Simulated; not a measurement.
# SrRhO3, PBE: a self-consistent calculation at fixed positions

Program: an electronic-structure code (development build), plane waves with its own PAW datasets. The cell is a known structure type with other elements put in, at an estimated volume. It was generated, and needn't be a real material.

## Input

Lengths are in Å, energies in eV and positions fractional. Keys for the starting density, mixing and convergence are left out.

```yaml
crystal:
  lattice:
    - [3.931343, 0.0, 0.0]
    - [0.0, 3.931343, 0.0]
    - [0.0, 0.0, 3.931343]
  atoms:
    - { symbol: Sr, position: [0.0, 0.0, 0.0] }
    - { symbol: Rh, position: [0.5, 0.5, 0.5] }
    - { symbol: O, position: [0.5, 0.5, 0.0] }
    - { symbol: O, position: [0.0, 0.5, 0.5] }
    - { symbol: O, position: [0.5, 0.0, 0.5] }
kpoints:
  mp_grid: { grid: [5, 5, 5], shift: [0.5, 0.5, 0.5] }
magnetization:
  spin_polarized: false
scf:
  occupations: { method: fermi_dirac }
  lower_state_search: "off"
hamiltonian:
  pseudopotentials: { kind: paw }
  xc: pbe
basis:
  ecutwfc: 420
```

## Result

- Free energy: -11649.6412 eV per cell, -2329.9282 eV per atom (its zero depends on the PAW datasets)
- Energy extrapolated to zero smearing: -11649.5633 eV per cell
- Valence electrons: 45
- k-points at the start of the run: 10
- Spin: not polarised

Electrons near each atom are the smooth valence density's integral over a sphere (radii in Å: Sr 1.40, Rh 1.40, O 0.95). The spheres may overlap, only waves up to 11 Å⁻¹ are summed, and the values aren't ionic charges.

| Atom | Electrons |
|---|---|
| Sr 1 | 8.03 |
| Rh 2 | 16.98 |
| O 3 | 5.70 |
| O 4 | 5.70 |
| O 5 | 5.70 |

Long-wave Fourier components of the smooth valence density, as the integral over the cell of the density times exp(-iG·r), in electrons:

| h k l | d, Å | Re | Im |
|---|---|---|---|
| 0 0 1 | 3.931 | -11.6 | 0.00 |
| 0 1 0 | 3.931 | -11.6 | 0.00 |
| 1 0 0 | 3.931 | -11.6 | 0.00 |
| 0 1 1 | 2.780 | 9.74 | 0.00 |
| 0 1 -1 | 2.780 | 9.74 | 0.00 |
| 1 0 1 | 2.780 | 9.74 | 0.00 |
| 1 0 -1 | 2.780 | 9.74 | 0.00 |
| 1 1 0 | 2.780 | 9.74 | 0.00 |
| 1 -1 0 | 2.780 | 9.74 | 0.00 |
| 1 1 1 | 2.270 | 5.68 | 0.00 |
| 1 1 -1 | 2.270 | 5.68 | 0.00 |
| 1 -1 1 | 2.270 | 5.68 | 0.00 |
| 1 -1 -1 | 2.270 | 5.68 | 0.00 |
| 0 0 2 | 1.966 | 17.4 | 0.00 |

This state isn't known to be the ground state.
